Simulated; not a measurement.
# O4CaGeLi2, a composed functional: a self-consistent calculation at fixed positions

Program: an electronic-structure code (development build), plane waves with its own PAW datasets. The cell is strained, with displaced atoms. It was generated, and needn't be a real material.

## Input

Lengths are in Å, energies in eV and positions fractional. Keys for the starting density, mixing and convergence are left out.

```yaml
crystal:
  lattice:
    - [-2.565441, 2.636733, 3.327891]
    - [2.553068, -2.60389, 3.292644]
    - [2.517189, 2.555639, -3.302289]
  atoms:
    - { symbol: O, position: [0.346284, 0.341353, 0.386229] }
    - { symbol: O, position: [0.716634, 0.145881, 0.107801] }
    - { symbol: O, position: [0.945635, 0.905627, 0.590972] }
    - { symbol: O, position: [0.051832, 0.670905, 0.98379] }
    - { symbol: Ca, position: [0.475101, 0.46085, 0.969252] }
    - { symbol: Ge, position: [0.023928, 0.007702, 0.018064] }
    - { symbol: Li, position: [0.767072, 0.273959, 0.50548] }
    - { symbol: Li, position: [0.259435, 0.708906, 0.508278] }
kpoints:
  mp_grid: { grid: [5, 5, 5], shift: [0.0, 0.5, 0.0] }
magnetization:
  spin_polarized: false
scf:
  occupations: { method: fermi_dirac }
  lower_state_search: "off"
hamiltonian:
  pseudopotentials: { kind: paw }
  xc: { exchange: rpw86, correlation: pbe }
basis:
  ecutwfc: 420
```

## Result

- Free energy: -8873.4843 eV per cell, -1109.1855 eV per atom (its zero depends on the PAW datasets)
- Energy extrapolated to zero smearing: -8873.4843 eV per cell
- Valence electrons: 54
- k-points at the start of the run: 63
- Spin: not polarised

Electrons near each atom are the smooth valence density's integral over a sphere (radii in Å: O 0.95, Ca 1.40, Ge 1.40, Li 1.40). The spheres may overlap, only waves up to 11 Å⁻¹ are summed, and the values aren't ionic charges.

| Atom | Electrons |
|---|---|
| O 1 | 5.92 |
| O 2 | 5.76 |
| O 3 | 5.77 |
| O 4 | 5.90 |
| Ca 5 | 8.56 |
| Ge 6 | 15.88 |
| Li 7 | 4.60 |
| Li 8 | 3.59 |

Long-wave Fourier components of the smooth valence density, as the integral over the cell of the density times exp(-iG·r), in electrons:

| h k l | d, Å | Re | Im |
|---|---|---|---|
| 1 0 0 | 4.105 | 9.97 | -1.76 |
| 0 1 -1 | 4.066 | 11.0 | 0.67 |
| 1 0 -1 | 4.032 | 6.34 | -1.90 |
| 0 1 0 | 4.018 | 5.44 | -3.32 |
| 1 -1 0 | 3.662 | 14.5 | -3.80 |
| 0 0 1 | 3.594 | 13.4 | -3.03 |
| 1 1 -1 | 3.310 | 9.97 | 0.62 |
| 1 -1 1 | 2.596 | 6.34 | -0.95 |
| 1 -1 -1 | 2.535 | 2.68 | -3.49 |
| 2 0 -1 | 2.467 | 14.9 | -15.1 |
| 0 2 -1 | 2.444 | 14.7 | -12.2 |
| 1 1 0 | 2.440 | 18.5 | 13.6 |
| 1 1 -2 | 2.429 | 15.6 | 12.9 |
| 2 -1 0 | 2.204 | 1.38 | -9.74 |

This state isn't known to be the ground state.
